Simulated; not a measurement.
# K3GaTe6, r2SCAN: a self-consistent calculation at fixed positions

Program: an electronic-structure code (development build), plane waves with its own PAW datasets. The cell is a known structure type with other elements put in, at an estimated volume. It was generated, and needn't be a real material.

## Input

Lengths are in Å, energies in eV and positions fractional. Keys for the starting density, mixing and convergence are left out.

```yaml
crystal:
  lattice:
    - [0.0, 5.204436, 5.204436]
    - [5.204436, 0.0, 5.204436]
    - [5.204436, 5.204436, 0.0]
  atoms:
    - { symbol: K, position: [0.25, 0.25, 0.25] }
    - { symbol: K, position: [0.75, 0.75, 0.75] }
    - { symbol: K, position: [0.0, 0.0, 0.0] }
    - { symbol: Ga, position: [0.5, 0.5, 0.5] }
    - { symbol: Te, position: [0.7098, 0.2902, 0.2902] }
    - { symbol: Te, position: [0.2902, 0.7098, 0.2902] }
    - { symbol: Te, position: [0.2902, 0.7098, 0.7098] }
    - { symbol: Te, position: [0.7098, 0.2902, 0.7098] }
    - { symbol: Te, position: [0.2902, 0.2902, 0.7098] }
    - { symbol: Te, position: [0.7098, 0.7098, 0.2902] }
kpoints:
  mp_grid: { grid: [3, 3, 3], shift: [0.0, 0.0, 0.0] }
magnetization:
  spin_polarized: false
scf:
  occupations: { method: fermi_dirac }
  lower_state_search: "off"
hamiltonian:
  pseudopotentials: { kind: paw }
  xc: r2scan
basis:
  ecutwfc: 500
```

## Result

- Free energy: -50377.3105 eV per cell, -5037.7311 eV per atom (its zero depends on the PAW datasets)
- Energy extrapolated to zero smearing: -50377.1367 eV per cell
- Valence electrons: 136
- k-points at the start of the run: 4
- Spin: not polarised

Electrons near each atom are the smooth valence density's integral over a sphere (radii in Å: K 1.40, Ga 1.40, Te 1.40). The spheres may overlap, only waves up to 11 Å⁻¹ are summed, and the values aren't ionic charges.

| Atom | Electrons |
|---|---|
| K 1 | 7.81 |
| K 2 | 7.81 |
| K 3 | 8.05 |
| Ga 4 | 14.78 |
| Te 5 | 14.42 |
| Te 6 | 14.42 |
| Te 7 | 14.42 |
| Te 8 | 14.42 |
| Te 9 | 14.42 |
| Te 10 | 14.42 |

Long-wave Fourier components of the smooth valence density, as its integral over the cell times exp(-iG·r), in electrons:

| h k l | d, Å | Re | Im |
|---|---|---|---|
| 0 0 1 | 6.010 | -24.7 | 0.00 |
| 0 1 0 | 6.010 | -24.7 | 0.00 |
| 1 0 0 | 6.010 | -24.7 | 0.00 |
| 1 1 1 | 6.010 | -24.7 | 0.00 |
| 0 1 1 | 5.204 | 33.7 | 0.00 |
| 1 0 1 | 5.204 | 33.7 | 0.00 |
| 1 1 0 | 5.204 | 33.7 | 0.00 |
| 0 1 -1 | 3.680 | 11.1 | 0.00 |
| 1 0 -1 | 3.680 | 11.1 | 0.00 |
| 1 1 2 | 3.680 | 11.1 | 0.00 |
| 1 2 1 | 3.680 | 11.1 | 0.00 |
| 1 -1 0 | 3.680 | 11.1 | 0.00 |
| 2 1 1 | 3.680 | 11.1 | 0.00 |
| 0 1 2 | 3.138 | -0.48 | 0.00 |

This state isn't known to be the ground state.
